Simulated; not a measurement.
# B4La2Ni5, PBE: a self-consistent calculation at fixed positions

Program: an electronic-structure code (development build), plane waves with its own PAW datasets. The cell is strained, with displaced atoms. It was generated, and needn't be a real material.

## Input

Lengths are in Å, energies in eV and positions fractional. Keys for the starting density, mixing and convergence are left out.

```yaml
crystal:
  lattice:
    - [-0.060617, 5.325094, -0.009426]
    - [4.861928, -2.720049, 0.012587]
    - [0.927661, 2.661177, -5.509949]
  atoms:
    - { symbol: B, position: [0.403408, 0.617599, 0.83206] }
    - { symbol: B, position: [0.617436, 0.355804, 0.146972] }
    - { symbol: La, position: [0.076134, 0.802837, 0.647781] }
    - { symbol: La, position: [0.916, 0.226108, 0.35381] }
    - { symbol: Ni, position: [0.474173, 0.26084, 0.847664] }
    - { symbol: Ni, position: [0.057323, 0.758212, 0.120134] }
    - { symbol: Ni, position: [0.582338, 0.743425, 0.105027] }
    - { symbol: Ni, position: [0.978867, 0.289825, 0.835967] }
    - { symbol: Ni, position: [0.487056, 0.477405, 0.511155] }
    - { symbol: B, position: [0.43719, 0.074001, 0.159419] }
    - { symbol: B, position: [0.531934, 0.955712, 0.873901] }
kpoints:
  mp_grid: { grid: [5, 4, 3], shift: [0.5, 0.0, 0.0] }
magnetization:
  spin_polarized: false
scf:
  occupations: { method: fermi_dirac }
  lower_state_search: "off"
hamiltonian:
  pseudopotentials: { kind: paw }
  xc: pbe
basis:
  ecutwfc: 420
```

## Result

- Free energy: -42325.2529 eV per cell, -3847.7503 eV per atom (its zero depends on the PAW datasets)
- Energy extrapolated to zero smearing: -42325.1616 eV per cell
- Valence electrons: 124
- k-points at the start of the run: 31
- Spin: not polarised

Electrons near each atom are the smooth valence density's integral over a sphere (radii in Å: B 1.15, La 1.40, Ni 1.38). The spheres may overlap, only waves up to 11 Å⁻¹ are summed, and the values aren't ionic charges.

| Atom | Electrons |
|---|---|
| B 1 | 3.06 |
| B 2 | 3.40 |
| La 3 | 8.34 |
| La 4 | 8.31 |
| Ni 5 | 18.20 |
| Ni 6 | 18.05 |
| Ni 7 | 17.85 |
| Ni 8 | 18.04 |
| Ni 9 | 17.88 |
| B 10 | 3.63 |
| B 11 | 3.42 |

Long-wave Fourier components of the smooth valence density, as its integral over the cell times exp(-iG·r), in electrons:

| h k l | d, Å | Re | Im |
|---|---|---|---|
| 0 0 1 | 5.507 | 22.6 | 7.27 |
| 0 1 0 | 4.761 | -16.2 | -2.74 |
| 1 -1 0 | 4.450 | 10.6 | -4.47 |
| 1 0 1 | 4.380 | 10.9 | 0.88 |
| 1 -1 1 | 4.198 | -10.9 | -2.33 |
| 1 0 0 | 4.122 | -10.4 | 0.61 |
| 0 1 1 | 3.948 | 43.9 | 3.83 |
| 0 1 -1 | 3.332 | -20.7 | 12.9 |
| 1 -1 -1 | 3.012 | -12.4 | 0.67 |
| 1 0 2 | 2.997 | -18.7 | 0.25 |
| 1 -1 2 | 2.785 | 5.98 | -6.81 |
| 1 -2 0 | 2.769 | -18.9 | -7.58 |
| 1 0 -1 | 2.757 | 1.66 | 4.10 |
| 0 0 2 | 2.753 | 2.75 | -3.85 |

This state isn't known to be the ground state.
